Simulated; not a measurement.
# N2Ti2I2F, a composed functional: a self-consistent calculation at fixed positions

Program: an electronic-structure code (development build), plane waves with its own PAW datasets. The cell is a crystal's, with a point defect. It was generated, and needn't be a real material.

## Input

Lengths are in Å, energies in eV and positions fractional. Keys for the starting density, mixing and convergence are left out.

```yaml
crystal:
  lattice:
    - [4.047782, 0.002928, -0.000304]
    - [0.002611, 3.607869, 0.001393]
    - [-0.00069, 0.003549, 9.200538]
  atoms:
    - { symbol: "N", position: [0.98695, 0.051244, 0.982019] }
    - { symbol: "N", position: [0.484288, 0.505865, 0.028199] }
    - { symbol: Ti, position: [0.960289, 0.505971, 0.059451] }
    - { symbol: Ti, position: [0.48479, 0.968236, 0.914448] }
    - { symbol: I, position: [0.016571, 0.977173, 0.304341] }
    - { symbol: I, position: [0.478577, 0.450808, 0.700849] }
    - { symbol: F, position: [0.510743, 0.425522, 0.373093] }
kpoints:
  mp_grid: { grid: [5, 5, 2], shift: [0.0, 0.0, 0.5] }
magnetization:
  spin_polarized: false
scf:
  occupations: { method: fermi_dirac, width: 0.0292 }
  lower_state_search: "off"
hamiltonian:
  pseudopotentials: { kind: paw }
  xc: { exchange: slater, correlation: lda }
basis:
  ecutwfc: 420
```

## Result

- Free energy: -21157.9150 eV per cell, -3022.5593 eV per atom (its zero depends on the PAW datasets)
- Energy extrapolated to zero smearing: -21157.9066 eV per cell
- Valence electrons: 75
- k-points at the start of the run: 25
- Spin: not polarised

Electrons near each atom are the smooth valence density's integral over a sphere (radii in Å: N 1.02, Ti 1.40, I 1.40, F 0.96). The spheres may overlap, only waves up to 11 Å⁻¹ are summed, and the values aren't ionic charges.

| Atom | Electrons |
|---|---|
| N 1 | 4.98 |
| N 2 | 4.90 |
| Ti 3 | 11.78 |
| Ti 4 | 11.32 |
| I 5 | 14.92 |
| I 6 | 15.16 |
| F 7 | 6.54 |

Long-wave Fourier components of the smooth valence density, as its integral over the cell times exp(-iG·r), in electrons:

| h k l | d, Å | Re | Im |
|---|---|---|---|
| 0 0 1 | 9.200 | 14.5 | -3.42 |
| 0 0 2 | 4.600 | -1.76 | 8.37 |
| 1 0 0 | 4.048 | -6.42 | -1.26 |
| 1 0 -1 | 3.705 | 2.56 | 25.7 |
| 1 0 1 | 3.705 | 5.98 | -22.2 |
| 0 1 0 | 3.608 | -5.36 | -3.72 |
| 0 1 1 | 3.360 | 4.68 | -5.90 |
| 0 1 -1 | 3.358 | -0.02 | 11.6 |
| 0 0 3 | 3.067 | 30.1 | -4.56 |
| 1 0 -2 | 3.039 | 1.28 | 5.51 |
| 1 0 2 | 3.039 | 3.60 | 0.34 |
| 0 1 2 | 2.840 | -2.48 | 20.3 |
| 0 1 -2 | 2.838 | -0.74 | -17.6 |
| 1 1 0 | 2.695 | 15.6 | 2.39 |

This state isn't known to be the ground state.
